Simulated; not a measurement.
# Pb2Ga4Se8, r2SCAN: a self-consistent calculation at fixed positions

Program: an electronic-structure code (development build), plane waves with its own PAW datasets. The cell is a known structure type with other elements put in, at an estimated volume, with no exact symmetry. It was generated, and needn't be a real material.

## Input

Lengths are in Å, energies in eV and positions fractional. Keys for the starting density, mixing and convergence are left out.

```yaml
crystal:
  lattice:
    - [3.412323, 0.0, 5.453287]
    - [0.0, 10.241425, 0.0]
    - [-3.021561, 0.0, 5.453287]
  atoms:
    - { symbol: Pb, position: [0.0599, 0.25, 0.9703] }
    - { symbol: Pb, position: [0.947, 0.7501, 0.027] }
    - { symbol: Ga, position: [0.3488, 0.0535, 0.3639] }
    - { symbol: Ga, position: [0.6585, 0.9486, 0.7095] }
    - { symbol: Ga, position: [0.6576, 0.5523, 0.7098] }
    - { symbol: Ga, position: [0.3478, 0.4476, 0.364] }
    - { symbol: Se, position: [0.3684, 0.0607, 0.0031] }
    - { symbol: Se, position: [0.3668, 0.4426, 0.9999] }
    - { symbol: Se, position: [0.0042, 0.9985, 0.6711] }
    - { symbol: Se, position: [0.001, 0.5028, 0.6714] }
    - { symbol: Se, position: [0.6349, 0.8408, 0.3663] }
    - { symbol: Se, position: [0.6399, 0.5608, 0.3643] }
    - { symbol: Se, position: [0.6242, 0.7523, 0.8641] }
    - { symbol: Se, position: [0.3868, 0.2494, 0.4838] }
kpoints:
  mp_grid: { grid: [3, 2, 4], shift: [0.0, 0.5, 0.5] }
magnetization:
  spin_polarized: false
scf:
  occupations: { method: fermi_dirac }
  lower_state_search: "off"
hamiltonian:
  pseudopotentials: { kind: paw }
  xc: r2scan
basis:
  ecutwfc: 500
```

## Result

- Free energy: -82829.1038 eV per cell, -5916.3646 eV per atom (its zero depends on the PAW datasets)
- Energy extrapolated to zero smearing: -82829.1037 eV per cell
- Valence electrons: 208
- k-points at the start of the run: 12
- Spin: not polarised

Electrons near each atom are the smooth valence density's integral over a sphere (radii in Å: Pb 1.40, Ga 1.40, Se 1.40). The spheres may overlap, only waves up to 11 Å⁻¹ are summed, and the values aren't ionic charges.

| Atom | Electrons |
|---|---|
| Pb 1 | 11.87 |
| Pb 2 | 12.15 |
| Ga 3 | 12.57 |
| Ga 4 | 12.69 |
| Ga 5 | 12.92 |
| Ga 6 | 12.84 |
| Se 7 | 15.38 |
| Se 8 | 15.39 |
| Se 9 | 15.39 |
| Se 10 | 15.42 |
| Se 11 | 15.29 |
| Se 12 | 15.40 |
| Se 13 | 15.45 |
| Se 14 | 15.41 |

Long-wave Fourier components of the smooth valence density, as its integral over the cell times exp(-iG·r), in electrons:

| h k l | d, Å | Re | Im |
|---|---|---|---|
| 0 1 0 | 10.241 | -5.85 | 7.87 |
| 1 0 0 | 5.628 | -34.4 | 0.88 |
| 0 0 1 | 5.454 | -7.19 | 17.7 |
| 1 0 1 | 5.453 | -7.00 | 18.1 |
| 0 2 0 | 5.121 | 38.1 | 2.51 |
| 1 1 0 | 4.932 | -54.4 | -6.77 |
| 1 -1 0 | 4.932 | 60.4 | -1.47 |
| 0 1 1 | 4.814 | -4.82 | 8.37 |
| 0 1 -1 | 4.814 | 11.5 | 0.57 |
| 1 1 1 | 4.813 | 6.54 | -2.01 |
| 1 -1 1 | 4.813 | -17.3 | 3.56 |
| 1 2 0 | 3.788 | -8.77 | -12.5 |
| 1 -2 0 | 3.788 | -3.74 | -8.69 |
| 0 2 1 | 3.733 | -22.1 | 12.0 |

This state isn't known to be the ground state.
